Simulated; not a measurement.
# O2Te3K, PBE: a self-consistent calculation at fixed positions

Program: an electronic-structure code (development build), plane waves with its own PAW datasets. The system is an isolated atom, molecule or cluster in a periodic box.

## Input

Lengths are in Å, energies in eV and positions fractional. Keys for the starting density, mixing and convergence are left out.

```yaml
crystal:
  lattice:
    - [13.407839, 0.0, 0.0]
    - [0.0, 14.226846, 0.0]
    - [0.0, 0.0, 14.295674]
  atoms:
    - { symbol: O, position: [0.643428833, 0.532780199, 0.34401785], spin: 0.1667 }
    - { symbol: O, position: [0.646906647, 0.65444553, 0.658180766], spin: 0.1667 }
    - { symbol: Te, position: [0.440016641, 0.542408001, 0.341819234], spin: 0.1667 }
    - { symbol: Te, position: [0.353093353, 0.33803745, 0.590892187], spin: 0.1667 }
    - { symbol: Te, position: [0.436551001, 0.66196255, 0.647968294], spin: 0.1667 }
    - { symbol: K, position: [0.540186486, 0.473045685, 0.537393154], spin: 0.1667 }
kpoints:
  mp_grid: { grid: [1, 1, 1], shift: [0.0, 0.0, 0.0] }
magnetization:
  spin_polarized: true
scf:
  occupations: { method: fermi_dirac }
hamiltonian:
  pseudopotentials: { kind: paw }
  xc: pbe
basis:
  ecutwfc: 420
```

## Result

- Free energy: -23599.9903 eV per cell, -3933.3317 eV per atom (its zero depends on the PAW datasets)
- Energy extrapolated to zero smearing: -23599.8286 eV per cell
- Valence electrons: 69
- k-points at the start of the run: 1
- Spin: collinear
- Total spin moment of the cell: about 5.1 μB

Electrons near each atom are the smooth valence density's integral over a sphere (radii in Å: O 0.95, Te 1.40, K 1.40). The spheres may overlap, only waves up to 11 Å⁻¹ are summed, and the values aren't ionic charges. The spin moments are the program's own, from other spheres that don't overlap.

| Atom | Electrons | Spin moment, μB |
|---|---|---|
| O 1 | 5.15 | 1.05 |
| O 2 | 5.14 | 1.23 |
| Te 3 | 13.79 | 0.25 |
| Te 4 | 13.87 | 1.12 |
| Te 5 | 13.78 | 0.24 |
| K 6 | 7.83 | 0.01 |

Long-wave Fourier components of the smooth valence density, as its integral over the cell times exp(-iG·r), in electrons:

| h k l | d, Å | Re | Im |
|---|---|---|---|
| 0 0 1 | 14.296 | -45.7 | 9.81 |
| 0 1 0 | 14.227 | -48.9 | 8.93 |
| 1 0 0 | 13.408 | -53.5 | -12.3 |
| 0 1 1 | 10.084 | 29.4 | 0.65 |
| 0 1 -1 | 10.084 | 35.1 | -2.79 |
| 1 0 1 | 9.780 | 41.2 | 3.38 |
| 1 0 -1 | 9.780 | 29.2 | 15.5 |
| 1 1 0 | 9.758 | 30.5 | -4.78 |
| 1 -1 0 | 9.758 | 47.4 | 15.6 |
| 1 1 1 | 8.059 | -17.4 | -8.12 |
| 1 1 -1 | 8.059 | -19.8 | 6.77 |
| 1 -1 1 | 8.059 | -39.0 | -4.42 |
| 1 -1 -1 | 8.059 | -26.6 | -9.98 |
| 0 0 2 | 7.148 | -1.52 | -17.0 |

A later search on this cell and these settings reached a state 1.0 meV per atom lower, so the state above isn't the ground state.
